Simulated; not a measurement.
# Mn2Ti2F6, PBE +U: a self-consistent calculation at fixed positions

Program: an electronic-structure code (development build), plane waves with its own PAW datasets. The cell is a known structure type with other elements put in, at an estimated volume. It was generated, and needn't be a real material.

## Input

Lengths are in Å, energies in eV and positions fractional. Keys for the starting density, mixing and convergence are left out.

```yaml
crystal:
  lattice:
    - [2.711212, 4.695955, 0.0]
    - [-2.711212, 4.695955, 0.0]
    - [-2.711212, 1.565315, 4.75743]
  atoms:
    - { symbol: Mn, position: [0.27616, 0.44768, 0.82848], spin: -4.5 }
    - { symbol: Mn, position: [0.77616, 0.44768, 0.32848], spin: 4.5 }
    - { symbol: Ti, position: [0.0, 0.0, 0.0], spin: 1.0 }
    - { symbol: Ti, position: [0.5, 0.0, 0.5], spin: -1.0 }
    - { symbol: F, position: [0.1235, 0.1558, 0.1902], spin: 0.0 }
    - { symbol: F, position: [0.7207, 0.9333, 0.1902], spin: 0.0 }
    - { symbol: F, position: [0.346, 0.5305, 0.1902], spin: 0.0 }
    - { symbol: F, position: [0.2207, 0.1558, 0.6902], spin: 0.0 }
    - { symbol: F, position: [0.846, 0.9333, 0.6902], spin: 0.0 }
    - { symbol: F, position: [0.6235, 0.5305, 0.6902], spin: 0.0 }
kpoints:
  mp_grid: { grid: [4, 5, 4], shift: [0.0, 0.5, 0.0] }
magnetization:
  spin_polarized: true
  magnetic_field: -7.28
scf:
  occupations: { method: fermi_dirac }
hamiltonian:
  pseudopotentials: { kind: paw }
  xc: pbe
  hubbard:
    projectors: atomic
    sites:
      - { species: Mn, l: d, u_eff: 6.63 }
      - { species: Ti, l: d, u_eff: 5.41 }
basis:
  ecutwfc: 420
```

## Result

- Free energy: -17638.4906 eV per cell, -1763.8491 eV per atom (its zero depends on the PAW datasets)
- Energy extrapolated to zero smearing: -17638.4738 eV per cell
- Valence electrons: 96
- k-points at the start of the run: 42
- Spin: collinear
- Total spin moment of the cell: about -1.4 μB

Electrons near each atom are the smooth valence density's integral over a sphere (radii in Å: Mn 1.40, Ti 1.40, F 0.96). The spheres may overlap, only waves up to 11 Å⁻¹ are summed, and the values aren't ionic charges. The spin moments are the program's own, from other spheres that don't overlap.

| Atom | Electrons | Spin moment, μB |
|---|---|---|
| Mn 1 | 13.78 | -4.41 |
| Mn 2 | 14.18 | 3.38 |
| Ti 3 | 11.46 | 1.27 |
| Ti 4 | 11.46 | -1.28 |
| F 5 | 6.80 | 0.00 |
| F 6 | 6.80 | 0.00 |
| F 7 | 6.79 | 0.00 |
| F 8 | 6.80 | -0.03 |
| F 9 | 6.80 | -0.03 |
| F 10 | 6.80 | -0.03 |

Long-wave Fourier components of the smooth valence density, as its integral over the cell times exp(-iG·r), in electrons:

| h k l | d, Å | Re | Im |
|---|---|---|---|
| 0 0 1 | 4.757 | -0.12 | -0.21 |
| 0 1 1 | 4.461 | 0.05 | 0.35 |
| 1 0 0 | 4.461 | 0.04 | 0.30 |
| 1 1 0 | 4.461 | 0.05 | -0.32 |
| 0 1 0 | 3.923 | 0.94 | -10.4 |
| 1 0 -1 | 3.923 | 0.97 | -10.4 |
| 1 1 1 | 3.923 | 1.00 | 10.4 |
| 1 0 1 | 2.841 | 24.6 | -14.0 |
| 0 1 2 | 2.841 | 24.7 | -14.0 |
| 1 1 -1 | 2.841 | 24.7 | 14.0 |
| 1 2 1 | 2.711 | 19.2 | -0.01 |
| 1 -1 -1 | 2.711 | 19.2 | -0.01 |
| 2 1 0 | 2.711 | 19.1 | 0.02 |
| 0 1 -1 | 2.439 | 0.15 | -0.12 |

A later search on this cell and these settings reached a state 3.4 meV per atom lower, so the state above isn't the ground state.
